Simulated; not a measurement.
# Re2Ag2O8, revPBE: a self-consistent calculation at fixed positions

Program: an electronic-structure code (development build), plane waves with its own PAW datasets. The cell is disordered. It was generated, and needn't be a real material.

## Input

Lengths are in Å, energies in eV and positions fractional. Keys for the starting density, mixing and convergence are left out.

```yaml
crystal:
  lattice:
    - [5.727692, -3.604886, 0.652062]
    - [1.035492, 5.153662, -0.322844]
    - [0.744655, -0.634869, 5.295463]
  atoms:
    - { symbol: Re, position: [0.623567, 0.139616, 0.005784] }
    - { symbol: Re, position: [0.06917, 0.101007, 0.031396] }
    - { symbol: Ag, position: [0.832014, 0.607981, 0.376092] }
    - { symbol: Ag, position: [0.092396, 0.565295, 0.733625] }
    - { symbol: O, position: [0.209023, 0.624671, 0.148726] }
    - { symbol: O, position: [0.23415, 0.242587, 0.415805] }
    - { symbol: O, position: [0.586045, 0.161564, 0.554272] }
    - { symbol: O, position: [0.393938, 0.377386, 0.683981] }
    - { symbol: O, position: [0.886723, 0.110603, 0.527767] }
    - { symbol: O, position: [0.322897, 0.941588, 0.441304] }
    - { symbol: O, position: [0.571388, 0.82215, 0.347432] }
    - { symbol: O, position: [0.461561, 0.509756, 0.018882] }
kpoints:
  mp_grid: { grid: [3, 4, 4], shift: [0.5, 0.5, 0.0] }
magnetization:
  spin_polarized: false
scf:
  occupations: { method: fermi_dirac }
  lower_state_search: "off"
hamiltonian:
  pseudopotentials: { kind: paw }
  xc: revpbe
basis:
  ecutwfc: 420
```

## Result

- Free energy: -41457.9877 eV per cell, -3454.8323 eV per atom (its zero depends on the PAW datasets)
- Energy extrapolated to zero smearing: -41457.7435 eV per cell
- Valence electrons: 116
- k-points at the start of the run: 24
- Spin: not polarised

Electrons near each atom are the smooth valence density's integral over a sphere (radii in Å: Re 1.40, Ag 1.40, O 0.95). The spheres may overlap, only waves up to 11 Å⁻¹ are summed, and the values aren't ionic charges.

| Atom | Electrons |
|---|---|
| Re 1 | 12.76 |
| Re 2 | 12.80 |
| Ag 3 | 17.77 |
| Ag 4 | 17.81 |
| O 5 | 5.28 |
| O 6 | 5.28 |
| O 7 | 5.26 |
| O 8 | 5.27 |
| O 9 | 5.28 |
| O 10 | 5.24 |
| O 11 | 5.27 |
| O 12 | 5.24 |

Long-wave Fourier components of the smooth valence density, as the integral over the cell of the density times exp(-iG·r), in electrons:

| h k l | d, Å | Re | Im |
|---|---|---|---|
| 1 0 0 | 6.163 | 9.35 | -2.68 |
| 0 0 1 | 5.172 | -6.51 | -4.42 |
| 0 1 0 | 4.908 | -9.09 | -5.34 |
| 1 -1 0 | 4.677 | -9.88 | -3.20 |
| 1 0 1 | 4.529 | 9.51 | -1.56 |
| 1 -1 1 | 3.962 | -4.83 | -1.30 |
| 0 1 -1 | 3.664 | -2.70 | -0.73 |
| 1 0 -1 | 3.565 | -13.4 | -11.1 |
| 0 1 1 | 3.464 | 14.0 | -17.2 |
| 1 1 0 | 3.333 | -11.3 | 13.2 |
| 1 -1 -1 | 3.124 | 7.68 | 21.2 |
| 2 -1 0 | 3.123 | 10.4 | -3.79 |
| 2 0 0 | 3.081 | 3.52 | -11.5 |
| 2 -1 1 | 3.077 | -6.66 | -25.6 |

This state isn't known to be the ground state.
